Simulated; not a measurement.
# NdRh2Ge2, PBE: a self-consistent calculation at fixed positions

Program: an electronic-structure code (development build), plane waves with its own PAW datasets. The cell matches entry 1526433 of the Crystallography Open Database, at 1.004 times its volume per atom.

## Input

Lengths are in Å, energies in eV and positions fractional. Keys for the starting density, mixing and convergence are left out.

```yaml
crystal:
  lattice:
    - [0.0, 4.157963, 0.0]
    - [4.157963, 0.0, 0.0]
    - [2.078981, 2.078981, -5.187692]
  atoms:
    - { symbol: Nd, position: [0.0, 0.0, 0.0] }
    - { symbol: Rh, position: [0.75, 0.25, 0.5] }
    - { symbol: Rh, position: [0.25, 0.75, 0.5] }
    - { symbol: Ge, position: [0.3755, 0.3755, 0.249] }
    - { symbol: Ge, position: [0.6245, 0.6245, 0.751] }
kpoints:
  mp_grid: { grid: [5, 5, 4], shift: [0.0, 0.0, 0.0] }
magnetization:
  spin_polarized: false
scf:
  occupations: { method: fermi_dirac }
  lower_state_search: "off"
hamiltonian:
  pseudopotentials: { kind: paw }
  xc: pbe
basis:
  ecutwfc: 420
```

## Result

- Free energy: -28729.5292 eV per cell, -5745.9058 eV per atom (its zero depends on the PAW datasets)
- Energy extrapolated to zero smearing: -28729.2085 eV per cell
- Valence electrons: 76
- k-points at the start of the run: 33
- Spin: not polarised

Electrons near each atom are the smooth valence density's integral over a sphere (radii in Å: Nd 1.40, Rh 1.40, Ge 1.40). The spheres may overlap, only waves up to 11 Å⁻¹ are summed, and the values aren't ionic charges.

| Atom | Electrons |
|---|---|
| Nd 1 | 11.55 |
| Rh 2 | 16.49 |
| Rh 3 | 16.49 |
| Ge 4 | 13.41 |
| Ge 5 | 13.41 |

Long-wave Fourier components of the smooth valence density, as its integral over the cell times exp(-iG·r), in electrons:

| h k l | d, Å | Re | Im |
|---|---|---|---|
| 0 0 1 | 5.188 | -18.2 | 0.00 |
| 0 1 0 | 3.860 | -7.01 | 0.00 |
| 0 1 1 | 3.860 | -7.01 | 0.00 |
| 1 0 0 | 3.860 | -7.01 | 0.00 |
| 1 0 1 | 3.860 | -7.01 | 0.00 |
| 1 1 1 | 2.940 | 4.33 | 0.00 |
| 1 -1 0 | 2.940 | 4.33 | 0.00 |
| 0 1 2 | 2.659 | 18.1 | 0.00 |
| 0 1 -1 | 2.659 | 18.1 | 0.00 |
| 1 0 2 | 2.659 | 18.1 | 0.00 |
| 1 0 -1 | 2.659 | 18.1 | 0.00 |
| 0 0 2 | 2.594 | 6.09 | 0.00 |
| 1 1 0 | 2.558 | 23.6 | 0.00 |
| 1 1 2 | 2.558 | 23.6 | 0.00 |

This state isn't known to be the ground state.
